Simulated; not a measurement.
# Mg20Nd4Ni4, a composed functional: a self-consistent calculation at fixed positions

Program: an electronic-structure code (development build), plane waves with its own PAW datasets. The cell is a crystal's, with a point defect. It was generated, and needn't be a real material.

## Input

Lengths are in Å, energies in eV and positions fractional. Keys for the starting density, mixing and convergence are left out.

```yaml
crystal:
  lattice:
    - [6.731298, 5.02002, -0.039813]
    - [2.232581, -5.004961, 0.047744]
    - [-0.012203, 0.126386, -13.969404]
  atoms:
    - { symbol: Mg, position: [0.284185, 0.071939, 0.758716] }
    - { symbol: Nd, position: [0.802556, 0.61347, 0.755109] }
    - { symbol: Nd, position: [0.201547, 0.394219, 0.249327] }
    - { symbol: Nd, position: [0.659843, 0.891368, 0.259968] }
    - { symbol: Ni, position: [0.131348, 0.50885, 0.743021] }
    - { symbol: Ni, position: [0.68215, 0.040304, 0.739566] }
    - { symbol: Ni, position: [0.337656, 0.977897, 0.249994] }
    - { symbol: Ni, position: [0.838521, 0.494474, 0.221347] }
    - { symbol: Mg, position: [0.453885, 0.673382, 0.892631] }
    - { symbol: Mg, position: [0.990267, 0.143838, 0.887571] }
    - { symbol: Mg, position: [0.056065, 0.871533, 0.37609] }
    - { symbol: Mg, position: [0.531944, 0.342048, 0.347306] }
    - { symbol: Mg, position: [0.039139, 0.905085, 0.137865] }
    - { symbol: Mg, position: [0.525137, 0.376549, 0.127269] }
    - { symbol: Mg, position: [0.435116, 0.611061, 0.660997] }
    - { symbol: Mg, position: [0.968971, 0.150026, 0.634538] }
    - { symbol: Mg, position: [0.071662, 0.687612, 0.928203] }
    - { symbol: Nd, position: [0.580898, 0.170083, 0.93735] }
    - { symbol: Mg, position: [0.390541, 0.833028, 0.412222] }
    - { symbol: Mg, position: [0.925858, 0.355319, 0.429009] }
    - { symbol: Mg, position: [0.396966, 0.804275, 0.081274] }
    - { symbol: Mg, position: [0.902042, 0.28763, 0.07538] }
    - { symbol: Mg, position: [0.080267, 0.697097, 0.565588] }
    - { symbol: Mg, position: [0.610068, 0.117767, 0.579905] }
    - { symbol: Mg, position: [0.24716, 0.246453, 0.005514] }
    - { symbol: Mg, position: [0.774202, 0.736828, 0.979359] }
    - { symbol: Mg, position: [0.221285, 0.226695, 0.492165] }
    - { symbol: Mg, position: [0.766037, 0.787628, 0.495374] }
kpoints:
  mp_grid: { grid: [3, 4, 2], shift: [0.0, 0.5, 0.0] }
magnetization:
  spin_polarized: false
scf:
  occupations: { method: fermi_dirac }
  lower_state_search: "off"
hamiltonian:
  pseudopotentials: { kind: paw }
  xc: { exchange: { rpbe: 0.25, pbe: 0.75 }, correlation: pbesol }
basis:
  ecutwfc: 420
```

## Result

- Free energy: -91283.7826 eV per cell, -3260.1351 eV per atom (its zero depends on the PAW datasets)
- Energy extrapolated to zero smearing: -91282.3262 eV per cell
- Valence electrons: 328
- k-points at the start of the run: 12
- Spin: not polarised

Electrons near each atom are the smooth valence density's integral over a sphere (radii in Å: Mg 1.40, Nd 1.40, Ni 1.38). The spheres may overlap, only waves up to 11 Å⁻¹ are summed, and the values aren't ionic charges.

| Atom | Electrons |
|---|---|
| Mg 1 | 8.75 |
| Nd 2 | 11.55 |
| Nd 3 | 11.57 |
| Nd 4 | 11.54 |
| Ni 5 | 17.38 |
| Ni 6 | 17.47 |
| Ni 7 | 17.60 |
| Ni 8 | 17.38 |
| Mg 9 | 9.03 |
| Mg 10 | 9.01 |
| Mg 11 | 9.02 |
| Mg 12 | 9.00 |
| Mg 13 | 8.97 |
| Mg 14 | 9.04 |
| Mg 15 | 8.84 |
| Mg 16 | 9.01 |
| Mg 17 | 9.00 |
| Nd 18 | 11.70 |
| Mg 19 | 9.03 |
| Mg 20 | 8.95 |
| Mg 21 | 9.07 |
| Mg 22 | 9.07 |
| Mg 23 | 8.99 |
| Mg 24 | 8.97 |
| Mg 25 | 9.04 |
| Mg 26 | 9.05 |
| Mg 27 | 8.95 |
| Mg 28 | 8.92 |

Long-wave Fourier components of the smooth valence density, as its integral over the cell times exp(-iG·r), in electrons:

| h k l | d, Å | Re | Im |
|---|---|---|---|
| 0 0 1 | 13.968 | 9.10 | -5.09 |
| 1 0 0 | 8.192 | 8.30 | -0.55 |
| 1 0 1 | 7.085 | -16.5 | 13.1 |
| 1 0 -1 | 7.049 | 3.63 | -7.52 |
| 0 0 2 | 6.984 | -36.3 | -1.96 |
| 0 1 0 | 5.346 | 9.16 | 0.37 |
| 1 0 2 | 5.330 | 12.9 | -4.32 |
| 1 0 -2 | 5.300 | 1.07 | 3.63 |
| 0 1 -1 | 5.019 | -6.01 | -2.31 |
| 1 -1 0 | 5.008 | -24.7 | 0.93 |
| 0 1 1 | 4.967 | -7.96 | -4.27 |
| 1 -1 1 | 4.742 | -36.1 | -8.81 |
| 1 -1 -1 | 4.687 | 45.1 | -2.71 |
| 0 0 3 | 4.656 | 6.27 | 2.50 |

This state isn't known to be the ground state.
